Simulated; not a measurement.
# SrSnHB, HSE06 with spin-orbit coupling: a self-consistent calculation at fixed positions

Program: an electronic-structure code (development build), plane waves with its own PAW datasets. The cell is a known structure type with other elements put in, at an estimated volume. It was generated, and needn't be a real material.

## Input

Lengths are in Å, energies in eV and positions fractional. Keys for the starting density, mixing and convergence are left out.

```yaml
crystal:
  lattice:
    - [4.297689, 0.0, 0.0]
    - [-2.148844, 3.721912, 0.0]
    - [0.0, 0.0, 4.976725]
  atoms:
    - { symbol: Sr, position: [0.0, 0.0, 0.0] }
    - { symbol: Sn, position: [0.3333, 0.6667, 0.4521] }
    - { symbol: H, position: [0.6667, 0.3333, 0.9366] }
    - { symbol: B, position: [0.6667, 0.3333, 0.6006] }
kpoints:
  mp_grid: { grid: [3, 3, 2], shift: [0, 0, 0] }
magnetization:
  noncollinear: true
  spin_orbit: true
scf:
  occupations: { method: methfessel_paxton, width: 0.0892 }
hamiltonian:
  pseudopotentials: { kind: paw_fr }
  xc: hse06
basis:
  ecutwfc: 420
```

## Result

The hybrid ran on the mesh above. Its free energy and density were then corrected to a 5×5×4 mesh, by adding the change that a PBE run showed between the two meshes.

- Free energy: -9744.1069 eV per cell, -2436.0267 eV per atom (its zero depends on the PAW datasets)
- Valence electrons: 28
- k-points at the start of the run: 8
- Spin: spinor wavefunctions, with every site's spin moment under 0.01 μB

Electrons near each atom are the smooth valence density's integral over a sphere (radii in Å: Sr 1.40, Sn 1.40, H 0.66, B 1.15). The spheres may overlap, only waves up to 11 Å⁻¹ are summed, and the values aren't ionic charges.

| Atom | Electrons |
|---|---|
| Sr 1 | 8.02 |
| Sn 2 | 12.27 |
| H 3 | 0.63 |
| B 4 | 2.32 |

Long-wave Fourier components of the smooth valence density, as its integral over the cell times exp(-iG·r), in electrons:

| h k l | d, Å | Re | Im |
|---|---|---|---|
| 0 0 1 | 4.977 | -4.56 | -1.65 |
| 0 1 0 | 3.722 | -0.42 | 6.14 |
| 1 0 0 | 3.722 | -0.42 | -6.14 |
| 1 -1 0 | 3.722 | -0.43 | 6.14 |
| 0 1 1 | 2.981 | 11.7 | -5.58 |
| 0 1 -1 | 2.981 | 5.60 | -7.07 |
| 1 0 1 | 2.981 | 5.60 | 7.07 |
| 1 0 -1 | 2.981 | 11.7 | 5.58 |
| 1 -1 1 | 2.981 | 11.7 | -5.58 |
| 1 -1 -1 | 2.981 | 5.61 | -7.07 |
| 0 0 2 | 2.488 | 9.81 | 3.37 |
| 1 1 0 | 2.149 | 9.38 | 0.00 |
| 1 -2 0 | 2.149 | 9.38 | 0.00 |
| 2 -1 0 | 2.149 | 9.38 | 0.00 |

This state isn't known to be the ground state.
